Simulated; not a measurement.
# Si4Ce2Mn2, LDA: a self-consistent calculation at fixed positions

Program: an electronic-structure code (development build), plane waves with its own PAW datasets. The cell is strained, with displaced atoms. It was generated, and needn't be a real material.

## Input

Lengths are in Å, energies in eV and positions fractional. Keys for the starting density, mixing and convergence are left out.

```yaml
crystal:
  lattice:
    - [3.951239, 0.069158, 0.060869]
    - [1.828242, -8.818826, 0.061969]
    - [-0.059731, 0.014521, -3.860666]
  atoms:
    - { symbol: Si, position: [0.485167, 0.084327, 0.737852] }
    - { symbol: Si, position: [0.540034, 0.928376, 0.27501] }
    - { symbol: Ce, position: [0.115398, 0.8005, 0.763534] }
    - { symbol: Ce, position: [0.862229, 0.200771, 0.260124] }
    - { symbol: Si, position: [0.28835, 0.349837, 0.736845] }
    - { symbol: Si, position: [0.691046, 0.657323, 0.223225] }
    - { symbol: Mn, position: [0.730634, 0.482437, 0.744037] }
    - { symbol: Mn, position: [0.263359, 0.496916, 0.233965] }
kpoints:
  mp_grid: { grid: [5, 2, 5], shift: [0.5, 0.0, 0.0] }
magnetization:
  spin_polarized: false
scf:
  occupations: { method: fermi_dirac, width: 0.0361 }
  lower_state_search: "off"
hamiltonian:
  pseudopotentials: { kind: paw }
  xc: lda
basis:
  ecutwfc: 420
```

## Result

- Free energy: -22915.9409 eV per cell, -2864.4926 eV per atom (its zero depends on the PAW datasets)
- Energy extrapolated to zero smearing: -22915.9071 eV per cell
- Valence electrons: 70
- k-points at the start of the run: 26
- Spin: not polarised

Electrons near each atom are the smooth valence density's integral over a sphere (radii in Å: Si 1.40, Ce 1.40, Mn 1.40). The spheres may overlap, only waves up to 11 Å⁻¹ are summed, and the values aren't ionic charges.

| Atom | Electrons |
|---|---|
| Si 1 | 3.77 |
| Si 2 | 3.71 |
| Ce 3 | 9.45 |
| Ce 4 | 9.51 |
| Si 5 | 3.98 |
| Si 6 | 3.69 |
| Mn 7 | 14.86 |
| Mn 8 | 14.85 |

Long-wave Fourier components of the smooth valence density, as its integral over the cell times exp(-iG·r), in electrons:

| h k l | d, Å | Re | Im |
|---|---|---|---|
| 0 1 0 | 8.849 | -19.8 | -2.05 |
| 0 2 0 | 4.425 | 13.6 | 3.23 |
| 1 0 0 | 3.882 | 1.88 | 0.85 |
| 0 0 1 | 3.859 | 0.59 | 0.08 |
| 1 1 0 | 3.826 | 9.34 | 1.42 |
| 0 1 -1 | 3.548 | 4.79 | 1.26 |
| 0 1 1 | 3.527 | -7.02 | 1.08 |
| 1 -1 0 | 3.334 | -3.28 | -0.07 |
| 1 2 0 | 3.230 | -4.74 | -0.39 |
| 0 3 0 | 2.950 | -24.9 | -4.08 |
| 0 2 -1 | 2.920 | 7.51 | 0.23 |
| 0 2 1 | 2.897 | -6.63 | -0.16 |
| 1 0 -1 | 2.777 | 12.4 | -1.67 |
| 1 1 -1 | 2.761 | -13.9 | 0.05 |

This state isn't known to be the ground state.
